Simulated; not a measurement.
# Y2Se6Ag2Ba2, PBE: a self-consistent calculation at fixed positions

Program: an electronic-structure code (development build), plane waves with its own PAW datasets. The cell is disordered. It was generated, and needn't be a real material.

## Input

Lengths are in Å, energies in eV and positions fractional. Keys for the starting density, mixing and convergence are left out.

```yaml
crystal:
  lattice:
    - [6.46946, 1.593632, 0.033776]
    - [-1.085505, 7.303763, -1.333969]
    - [0.248066, -1.526465, 7.428005]
  atoms:
    - { symbol: "Y", position: [0.510126, 0.773231, 0.390228] }
    - { symbol: "Y", position: [0.999926, 0.911627, 0.274471] }
    - { symbol: Se, position: [0.540976, 0.37347, 0.871224] }
    - { symbol: Se, position: [0.979297, 0.788811, 0.804703] }
    - { symbol: Se, position: [0.382074, 0.970882, 0.808614] }
    - { symbol: Se, position: [0.818573, 0.147019, 0.954576] }
    - { symbol: Ag, position: [0.347477, 0.573017, 0.664884] }
    - { symbol: Ag, position: [0.941129, 0.435431, 0.841716] }
    - { symbol: Se, position: [0.651187, 0.758093, 0.981494] }
    - { symbol: Se, position: [0.234869, 0.50832, 0.110164] }
    - { symbol: Ba, position: [0.933855, 0.438779, 0.400158] }
    - { symbol: Ba, position: [0.457922, 0.186917, 0.252879] }
kpoints:
  mp_grid: { grid: [3, 3, 3], shift: [0.5, 0.5, 0.0] }
magnetization:
  spin_polarized: false
scf:
  occupations: { method: fermi_dirac }
  lower_state_search: "off"
hamiltonian:
  pseudopotentials: { kind: paw }
  xc: pbe
basis:
  ecutwfc: 420
```

## Result

- Free energy: -67594.2064 eV per cell, -5632.8505 eV per atom (its zero depends on the PAW datasets)
- Energy extrapolated to zero smearing: -67594.0563 eV per cell
- Valence electrons: 176
- k-points at the start of the run: 14
- Spin: not polarised

Electrons near each atom are the smooth valence density's integral over a sphere (radii in Å: Y 1.40, Se 1.40, Ag 1.40, Ba 1.40). The spheres may overlap, only waves up to 11 Å⁻¹ are summed, and the values aren't ionic charges.

| Atom | Electrons |
|---|---|
| Y 1 | 8.78 |
| Y 2 | 8.73 |
| Se 3 | 14.86 |
| Se 4 | 14.91 |
| Se 5 | 14.85 |
| Se 6 | 14.93 |
| Ag 7 | 18.00 |
| Ag 8 | 17.97 |
| Se 9 | 14.92 |
| Se 10 | 15.04 |
| Ba 11 | 7.42 |
| Ba 12 | 7.44 |

Long-wave Fourier components of the smooth valence density, as its integral over the cell times exp(-iG·r), in electrons:

| h k l | d, Å | Re | Im |
|---|---|---|---|
| 0 0 1 | 7.033 | 46.3 | 37.0 |
| 0 1 0 | 6.926 | -24.1 | 14.8 |
| 1 0 0 | 6.633 | -5.68 | 0.00 |
| 0 1 -1 | 6.243 | 5.30 | 2.11 |
| 1 1 0 | 5.033 | 5.48 | 12.2 |
| 1 0 1 | 4.886 | 1.31 | 17.8 |
| 1 0 -1 | 4.767 | 6.04 | 21.3 |
| 1 1 -1 | 4.696 | -8.51 | 1.62 |
| 1 -1 0 | 4.580 | -12.1 | 15.9 |
| 1 -1 1 | 4.410 | 11.1 | -10.6 |
| 0 1 1 | 4.208 | -4.76 | -19.2 |
| 0 1 -2 | 3.755 | -11.2 | -20.9 |
| 0 2 -1 | 3.707 | 6.31 | -1.04 |
| 1 1 1 | 3.675 | 1.45 | 15.2 |

This state isn't known to be the ground state.
